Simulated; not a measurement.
# N2Sr3C, revPBE: a self-consistent calculation at fixed positions

Program: an electronic-structure code (development build), plane waves with its own PAW datasets. The system is an isolated atom, molecule or cluster in a periodic box.

## Input

Lengths are in Å, energies in eV and positions fractional. Keys for the starting density, mixing and convergence are left out.

```yaml
crystal:
  lattice:
    - [15.564105, 0.0, 0.0]
    - [0.0, 15.564105, 0.0]
    - [0.0, 0.0, 15.564105]
  atoms:
    - { symbol: "N", position: [0.35543759, 0.5, 0.548263819] }
    - { symbol: Sr, position: [0.550540291, 0.368239675, 0.422078865] }
    - { symbol: "N", position: [0.5, 0.5, 0.5] }
    - { symbol: C, position: [0.427718795, 0.5, 0.52413191] }
    - { symbol: Sr, position: [0.603162032, 0.5, 0.626184954] }
    - { symbol: Sr, position: [0.550540291, 0.631760325, 0.422078865] }
kpoints:
  mp_grid: { grid: [1, 1, 1], shift: [0.0, 0.0, 0.0] }
magnetization:
  spin_polarized: false
scf:
  occupations: { method: gaussian, width: 0.1359 }
  lower_state_search: "off"
hamiltonian:
  pseudopotentials: { kind: paw }
  xc: revpbe
basis:
  ecutwfc: 420
```

## Result

- Free energy: -11666.6486 eV per cell, -1944.4414 eV per atom (its zero depends on the PAW datasets)
- Energy extrapolated to zero smearing: -11666.5778 eV per cell
- Valence electrons: 44
- k-points at the start of the run: 1
- Spin: not polarised

Electrons near each atom are the smooth valence density's integral over a sphere (radii in Å: N 1.02, Sr 1.40, C 1.06). The spheres may overlap, only waves up to 11 Å⁻¹ are summed, and the values aren't ionic charges.

| Atom | Electrons |
|---|---|
| N 1 | 5.26 |
| Sr 2 | 7.96 |
| N 3 | 5.50 |
| C 4 | 5.61 |
| Sr 5 | 7.96 |
| Sr 6 | 7.96 |

Long-wave Fourier components of the smooth valence density, as its integral over the cell times exp(-iG·r), in electrons:

| h k l | d, Å | Re | Im |
|---|---|---|---|
| 0 0 1 | 15.564 | -37.3 | 0.01 |
| 0 1 0 | 15.564 | -36.4 | 0.00 |
| 1 0 0 | 15.564 | -37.1 | 5.83 |
| 0 1 1 | 11.005 | 31.0 | -2.71 |
| 0 1 -1 | 11.005 | 31.0 | 2.71 |
| 1 0 1 | 11.005 | 31.9 | -1.94 |
| 1 0 -1 | 11.005 | 31.3 | -4.92 |
| 1 1 0 | 11.005 | 30.4 | -3.58 |
| 1 -1 0 | 11.005 | 30.4 | -3.58 |
| 1 1 1 | 8.986 | -25.6 | 2.61 |
| 1 1 -1 | 8.986 | -26.4 | 0.55 |
| 1 -1 1 | 8.986 | -25.6 | 2.61 |
| 1 -1 -1 | 8.986 | -26.4 | 0.55 |
| 0 0 2 | 7.782 | 22.0 | 1.38 |

This state isn't known to be the ground state.
